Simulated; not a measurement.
# Ru4Ga4Ce2, PBE +U: a self-consistent calculation at fixed positions

Program: an electronic-structure code (development build), plane waves with its own PAW datasets. The cell is a known structure type with other elements put in, at an estimated volume. It was generated, and needn't be a real material.

## Input

Lengths are in Å, energies in eV and positions fractional. Keys for the starting density, mixing and convergence are left out.

```yaml
crystal:
  lattice:
    - [0.0, 4.30886995, 0.0]
    - [8.61773989, 0.0, 0.0]
    - [2.15443447, 2.15443447, -5.00721622]
  atoms:
    - { symbol: Ru, position: [0.75, 0.125, 0.5] }
    - { symbol: Ru, position: [0.75, 0.625, 0.5] }
    - { symbol: Ru, position: [0.25, 0.375, 0.5] }
    - { symbol: Ru, position: [0.25, 0.875, 0.5] }
    - { symbol: Ga, position: [0.375, 0.1875, 0.25] }
    - { symbol: Ga, position: [0.375, 0.6875, 0.25] }
    - { symbol: Ga, position: [0.625, 0.3125, 0.75] }
    - { symbol: Ga, position: [0.625, 0.8125, 0.75] }
    - { symbol: Ce, position: [0.0, 0.0, 0.0] }
    - { symbol: Ce, position: [0.0, 0.5, 0.0] }
kpoints:
  mp_grid: { grid: [5, 3, 4], shift: [0.0, 0.0, 0.0] }
magnetization:
  spin_polarized: false
scf:
  occupations: { method: fermi_dirac }
hamiltonian:
  pseudopotentials: { kind: paw }
  xc: pbe
  hubbard:
    projectors: all-electron-ortho-atomic
    sites: [{ species: Ce, l: f, u_eff: 3.92 }]
basis:
  ecutwfc: 420
```

## Result

- Free energy: -51798.6200 eV per cell, -5179.8620 eV per atom (its zero depends on the PAW datasets)
- Energy extrapolated to zero smearing: -51798.3995 eV per cell
- Valence electrons: 140
- k-points at the start of the run: 31
- Spin: not polarised

Electrons near each atom are the smooth valence density's integral over a sphere (radii in Å: Ru 1.40, Ga 1.40, Ce 1.40). The spheres may overlap, only waves up to 11 Å⁻¹ are summed, and the values aren't ionic charges.

| Atom | Electrons |
|---|---|
| Ru 1 | 15.22 |
| Ru 2 | 15.22 |
| Ru 3 | 15.22 |
| Ru 4 | 15.22 |
| Ga 5 | 12.52 |
| Ga 6 | 12.52 |
| Ga 7 | 12.52 |
| Ga 8 | 12.52 |
| Ce 9 | 9.19 |
| Ce 10 | 9.19 |

Eigenvalues of the Hubbard occupation matrices (for one spin):

- Ce 9 4f: 0.01 0.02 0.02 0.02 0.02 0.03 0.33
- Ce 10 4f: 0.01 0.02 0.02 0.02 0.02 0.03 0.33

Long-wave Fourier components of the smooth valence density, as its integral over the cell times exp(-iG·r), in electrons:

| h k l | d, Å | Re | Im |
|---|---|---|---|
| 0 0 1 | 5.007 | -36.8 | 0.00 |
| 0 2 0 | 3.958 | -16.1 | 0.00 |
| 1 0 0 | 3.958 | -16.1 | 0.00 |
| 1 0 1 | 3.958 | -16.1 | 0.00 |
| 0 2 1 | 3.958 | -16.1 | 0.00 |
| 1 2 1 | 3.047 | 6.69 | 0.00 |
| 1 -2 0 | 3.047 | 6.69 | 0.00 |
| 0 2 -1 | 2.639 | 30.7 | 0.00 |
| 1 0 2 | 2.639 | 30.8 | 0.00 |
| 1 0 -1 | 2.639 | 30.8 | 0.00 |
| 0 2 2 | 2.639 | 30.7 | 0.00 |
| 1 2 0 | 2.603 | 40.1 | 0.00 |
| 1 -2 1 | 2.603 | 40.1 | 0.00 |
| 1 2 2 | 2.603 | 40.0 | 0.00 |

This state isn't known to be the ground state.
